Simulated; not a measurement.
# Sr4Zn2N3, PBEsol: a self-consistent calculation at fixed positions

Program: an electronic-structure code (development build), plane waves with its own PAW datasets. The cell is a crystal's, with a point defect. It was generated, and needn't be a real material.

## Input

Lengths are in Å, energies in eV and positions fractional. Keys for the starting density, mixing and convergence are left out.

```yaml
crystal:
  lattice:
    - [-1.751445, 1.947692, 6.536461]
    - [3.824655, 0.001672, 0.095441]
    - [0.003344, 7.909157, -0.034303]
  atoms:
    - { symbol: Sr, position: [0.677342, 0.347462, 0.329462] }
    - { symbol: Sr, position: [0.675012, 0.365079, 0.82594] }
    - { symbol: Sr, position: [0.322364, 0.653116, 0.156422] }
    - { symbol: Sr, position: [0.320537, 0.645283, 0.665023] }
    - { symbol: Zn, position: [0.001499, 0.995042, 0.999939] }
    - { symbol: Zn, position: [0.989813, 0.994077, 0.502241] }
    - { symbol: "N", position: [0.285708, 0.118463, 0.912588] }
    - { symbol: "N", position: [0.714158, 0.859612, 0.563371] }
    - { symbol: "N", position: [0.720186, 0.86016, 0.068155] }
kpoints:
  mp_grid: { grid: [3, 5, 3], shift: [0.0, 0.0, 0.0] }
magnetization:
  spin_polarized: false
scf:
  occupations: { method: gaussian, width: 0.0736 }
  lower_state_search: "off"
hamiltonian:
  pseudopotentials: { kind: paw }
  xc: pbesol
total_charge: 1
basis:
  ecutwfc: 420
```

## Result

- Free energy: -21678.3892 eV per cell, -2408.7099 eV per atom (its zero depends on the PAW datasets)
- Energy extrapolated to zero smearing: -21678.3892 eV per cell
- Valence electrons: 78
- k-points at the start of the run: 23
- Spin: not polarised

Electrons near each atom are the smooth valence density's integral over a sphere (radii in Å: Sr 1.40, Zn 1.40, N 1.02). The spheres may overlap, only waves up to 11 Å⁻¹ are summed, and the values aren't ionic charges.

| Atom | Electrons |
|---|---|
| Sr 1 | 8.02 |
| Sr 2 | 8.04 |
| Sr 3 | 8.02 |
| Sr 4 | 8.04 |
| Zn 5 | 11.78 |
| Zn 6 | 11.47 |
| N 7 | 4.67 |
| N 8 | 4.71 |
| N 9 | 4.67 |

Long-wave Fourier components of the smooth valence density, as its integral over the cell times exp(-iG·r), in electrons:

| h k l | d, Å | Re | Im |
|---|---|---|---|
| 0 0 1 | 7.593 | 4.31 | 2.95 |
| 1 0 0 | 6.587 | 4.46 | 5.27 |
| 1 0 1 | 5.852 | 1.76 | -5.80 |
| 1 0 -1 | 4.403 | -3.52 | -4.09 |
| 0 0 2 | 3.797 | 14.7 | -3.43 |
| 1 0 2 | 3.778 | 13.8 | 3.20 |
| 0 1 0 | 3.719 | 13.0 | 4.38 |
| 1 -1 0 | 3.623 | 15.4 | 2.38 |
| 0 1 1 | 3.431 | 3.31 | -1.02 |
| 1 -1 1 | 3.389 | 3.59 | -1.86 |
| 2 0 1 | 3.387 | -3.70 | -0.77 |
| 2 0 0 | 3.293 | -5.92 | -0.95 |
| 0 1 -1 | 3.256 | 0.89 | -2.47 |
| 1 -1 -1 | 3.162 | -0.18 | -4.70 |

This state isn't known to be the ground state.
